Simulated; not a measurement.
# K2Yb2Se4, PBE: a self-consistent calculation at fixed positions

Program: an electronic-structure code (development build), plane waves with its own PAW datasets. The cell matches entry 8100307 of the Crystallography Open Database, at 1.025 times its volume per atom.

## Input

Lengths are in Å, energies in eV and positions fractional. Keys for the starting density, mixing and convergence are left out.

```yaml
crystal:
  lattice:
    - [4.14482371, 2.39300807, 15.25583477]
    - [-2.07241185, 1.19650403, 7.62791738]
    - [0.0, -2.39301815, 7.62791738]
  atoms:
    - { symbol: K, position: [0.25, 0.5, 0.5], spin: 0.0 }
    - { symbol: K, position: [0.75, 0.5, 0.5], spin: 0.0 }
    - { symbol: Yb, position: [0.0, 0.0, 0.0], spin: 1.0 }
    - { symbol: Yb, position: [0.5, 0.0, 0.0], spin: -1.0 }
    - { symbol: Se, position: [0.13265, 0.2653, 0.2653], spin: 0.0 }
    - { symbol: Se, position: [0.63265, 0.2653, 0.2653], spin: 0.0 }
    - { symbol: Se, position: [0.36735, 0.7347, 0.7347], spin: 0.0 }
    - { symbol: Se, position: [0.86735, 0.7347, 0.7347], spin: 0.0 }
kpoints:
  mp_grid: { grid: [3, 5, 5], shift: [0.0, 0.0, 0.0] }
magnetization:
  spin_polarized: true
scf:
  occupations: { method: fermi_dirac, width: 0.0139 }
hamiltonian:
  pseudopotentials: { kind: paw }
  xc: pbe
basis:
  ecutwfc: 420
```

## Result

- Free energy: -52553.9173 eV per cell, -6569.2397 eV per atom (its zero depends on the PAW datasets)
- Energy extrapolated to zero smearing: -52553.9145 eV per cell
- Valence electrons: 130
- k-points at the start of the run: 24
- Spin: collinear
- Total spin moment of the cell: about 0.0 μB

Electrons near each atom are the smooth valence density's integral over a sphere (radii in Å: K 1.40, Yb 1.40, Se 1.40). The spheres may overlap, only waves up to 11 Å⁻¹ are summed, and the values aren't ionic charges. The spin moments are the program's own, from other spheres that don't overlap.

| Atom | Electrons | Spin moment, μB |
|---|---|---|
| K 1 | 7.85 | 0.00 |
| K 2 | 7.85 | 0.00 |
| Yb 3 | 21.97 | 0.40 |
| Yb 4 | 21.97 | -0.40 |
| Se 5 | 15.07 | 0.03 |
| Se 6 | 15.07 | -0.03 |
| Se 7 | 15.07 | -0.03 |
| Se 8 | 15.07 | 0.03 |

Long-wave Fourier components of the smooth valence density, as its integral over the cell times exp(-iG·r), in electrons:

| h k l | d, Å | Re | Im |
|---|---|---|---|
| 2 1 1 | 7.628 | 45.6 | 0.00 |
| 4 2 2 | 3.814 | 6.94 | 0.00 |
| 0 0 1 | 3.546 | 19.5 | 0.00 |
| 0 1 0 | 3.546 | 19.5 | 0.00 |
| 2 0 0 | 3.546 | 19.5 | 0.00 |
| 0 1 1 | 3.425 | -0.12 | 0.00 |
| 2 0 1 | 3.425 | -0.10 | 0.00 |
| 2 1 0 | 3.425 | -0.10 | 0.00 |
| 2 1 2 | 3.041 | 84.1 | 0.00 |
| 2 2 1 | 3.041 | 84.1 | 0.00 |
| 4 1 1 | 3.041 | 84.1 | 0.00 |
| 2 2 2 | 2.825 | 2.64 | 0.00 |
| 4 1 2 | 2.825 | 2.65 | 0.00 |
| 4 2 1 | 2.825 | 2.65 | 0.00 |

This state isn't known to be the ground state.
